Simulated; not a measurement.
# Mn2Sn4, a composed functional: a self-consistent calculation at fixed positions

Program: an electronic-structure code (development build), plane waves with its own PAW datasets. The cell is strained, with displaced atoms. It was generated, and needn't be a real material.

## Input

Lengths are in Å, energies in eV and positions fractional. Keys for the starting density, mixing and convergence are left out.

```yaml
crystal:
  lattice:
    - [-0.04002, -0.00529, 5.339613]
    - [3.241619, -3.305126, 2.648523]
    - [3.316666, 3.340153, -2.697574]
  atoms:
    - { symbol: Mn, position: [0.295556, 0.931666, 0.005803] }
    - { symbol: Mn, position: [0.770529, 0.965644, 0.96505] }
    - { symbol: Sn, position: [0.12713, 0.199717, 0.498488] }
    - { symbol: Sn, position: [0.326718, 0.511196, 0.192721] }
    - { symbol: Sn, position: [0.818682, 0.82658, 0.474028] }
    - { symbol: Sn, position: [0.65421, 0.494907, 0.844982] }
kpoints:
  mp_grid: { grid: [3, 2, 2], shift: [0, 0, 0] }
magnetization:
  spin_polarized: false
scf:
  occupations: { method: fermi_dirac }
hamiltonian:
  pseudopotentials: { kind: paw }
  xc: { preset: r2scan0, exx: 0.118 }
basis:
  ecutwfc: 500
```

## Result

The hybrid ran on the mesh above. Its free energy and density were then corrected to a 4×4×4 mesh, by adding the change that an r2SCAN run showed between the two meshes.

- Free energy: -31956.0126 eV per cell, -5326.0021 eV per atom (its zero depends on the PAW datasets)
- Valence electrons: 86
- k-points at the start of the run: 8
- Spin: not polarised

Electrons near each atom are the smooth valence density's integral over a sphere (radii in Å: Mn 1.40, Sn 1.40). The spheres may overlap, only waves up to 11 Å⁻¹ are summed, and the values aren't ionic charges.

| Atom | Electrons |
|---|---|
| Mn 1 | 14.68 |
| Mn 2 | 14.57 |
| Sn 3 | 12.24 |
| Sn 4 | 12.31 |
| Sn 5 | 12.34 |
| Sn 6 | 12.36 |

Long-wave Fourier components of the smooth valence density, as its integral over the cell times exp(-iG·r), in electrons:

| h k l | d, Å | Re | Im |
|---|---|---|---|
| 0 0 1 | 4.691 | 13.6 | -0.72 |
| 0 1 0 | 4.641 | 10.8 | 7.79 |
| 1 0 -1 | 4.171 | -1.10 | 0.45 |
| 1 1 -1 | 4.165 | 3.89 | -1.47 |
| 1 0 0 | 4.157 | -1.05 | 1.73 |
| 1 1 0 | 4.110 | 1.11 | -0.42 |
| 0 1 -1 | 3.320 | 4.11 | 5.46 |
| 0 1 1 | 3.279 | 7.42 | 9.86 |
| 2 1 -1 | 2.670 | 9.68 | 9.29 |
| 1 1 -2 | 2.608 | -14.2 | -3.81 |
| 1 0 -2 | 2.599 | 26.4 | 2.84 |
| 1 0 1 | 2.589 | -24.8 | -0.53 |
| 1 -1 0 | 2.587 | 17.0 | 5.78 |
| 1 -1 -1 | 2.581 | -22.1 | -3.18 |

This state isn't known to be the ground state.
